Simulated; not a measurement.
# S8Eu4Cu4, a composed functional: a self-consistent calculation at fixed positions

Program: an electronic-structure code (development build), plane waves with its own PAW datasets. The cell is a known structure type with other elements put in, then strained and with its atoms displaced. It was generated, and needn't be a real material.

## Input

Lengths are in Å, energies in eV and positions fractional. Keys for the starting density, mixing and convergence are left out.

```yaml
crystal:
  lattice:
    - [6.651284, -0.020584, -0.009118]
    - [-0.022902, 7.40135, -0.011828]
    - [-0.936424, -0.008274, 6.956986]
  atoms:
    - { symbol: S, position: [0.572088, 0.264437, 0.997029] }
    - { symbol: S, position: [0.430016, 0.748722, 0.495442] }
    - { symbol: S, position: [0.392614, 0.740437, 0.98753] }
    - { symbol: S, position: [0.581697, 0.231817, 0.495157] }
    - { symbol: Eu, position: [0.315726, 0.053013, 0.19263] }
    - { symbol: Eu, position: [0.686767, 0.541912, 0.282536] }
    - { symbol: Eu, position: [0.714178, 0.953916, 0.796009] }
    - { symbol: Eu, position: [0.314773, 0.447936, 0.708519] }
    - { symbol: S, position: [0.091097, 0.391071, 0.264255] }
    - { symbol: S, position: [0.88951, 0.902993, 0.219792] }
    - { symbol: S, position: [0.917072, 0.607769, 0.7257] }
    - { symbol: S, position: [0.089009, 0.111237, 0.777408] }
    - { symbol: Cu, position: [0.091126, 0.661677, 0.047622] }
    - { symbol: Cu, position: [0.927866, 0.160874, 0.466534] }
    - { symbol: Cu, position: [0.932264, 0.334018, 0.927283] }
    - { symbol: Cu, position: [0.057333, 0.811274, 0.542865] }
kpoints:
  mp_grid: { grid: [3, 3, 3], shift: [0.5, 0.0, 0.0] }
magnetization:
  spin_polarized: false
scf:
  occupations: { method: fermi_dirac }
  lower_state_search: "off"
hamiltonian:
  pseudopotentials: { kind: paw }
  xc:
    exchange: { pbe: { weight: 1.0, kappa: 0.691, mu: 0.2425 } }
    correlation: { pbe: { weight: 1.0, beta: 0.0621 } }
basis:
  ecutwfc: 420
```

## Result

- Free energy: -68939.3141 eV per cell, -4308.7071 eV per atom (its zero depends on the PAW datasets)
- Energy extrapolated to zero smearing: -68937.6240 eV per cell
- Valence electrons: 192
- k-points at the start of the run: 14
- Spin: not polarised

Electrons near each atom are the smooth valence density's integral over a sphere (radii in Å: S 1.32, Eu 1.40, Cu 1.40). The spheres may overlap, only waves up to 11 Å⁻¹ are summed, and the values aren't ionic charges.

| Atom | Electrons |
|---|---|
| S 1 | 5.36 |
| S 2 | 5.29 |
| S 3 | 5.41 |
| S 4 | 5.34 |
| Eu 5 | 14.64 |
| Eu 6 | 14.62 |
| Eu 7 | 14.66 |
| Eu 8 | 14.66 |
| S 9 | 5.30 |
| S 10 | 5.27 |
| S 11 | 5.39 |
| S 12 | 5.39 |
| Cu 13 | 18.58 |
| Cu 14 | 18.46 |
| Cu 15 | 18.49 |
| Cu 16 | 18.43 |

Long-wave Fourier components of the smooth valence density, as its integral over the cell times exp(-iG·r), in electrons:

| h k l | d, Å | Re | Im |
|---|---|---|---|
| 0 1 0 | 7.401 | -2.45 | -0.71 |
| 0 0 1 | 6.956 | 1.61 | 3.96 |
| 1 0 0 | 6.590 | 42.5 | -0.16 |
| 1 0 -1 | 5.143 | -0.28 | -11.3 |
| 0 1 -1 | 5.077 | -19.2 | -0.05 |
| 0 1 1 | 5.061 | -13.6 | -1.52 |
| 1 -1 0 | 4.938 | -13.2 | 2.91 |
| 1 1 0 | 4.906 | 14.7 | 6.35 |
| 1 0 1 | 4.491 | -4.11 | 0.94 |
| 1 -1 -1 | 4.229 | 2.77 | -0.20 |
| 1 1 -1 | 4.218 | 0.61 | -3.47 |
| 1 -1 1 | 3.851 | -60.2 | 0.11 |
| 1 1 1 | 3.829 | -54.0 | -1.55 |
| 0 2 0 | 3.701 | -6.94 | -4.03 |

This state isn't known to be the ground state.
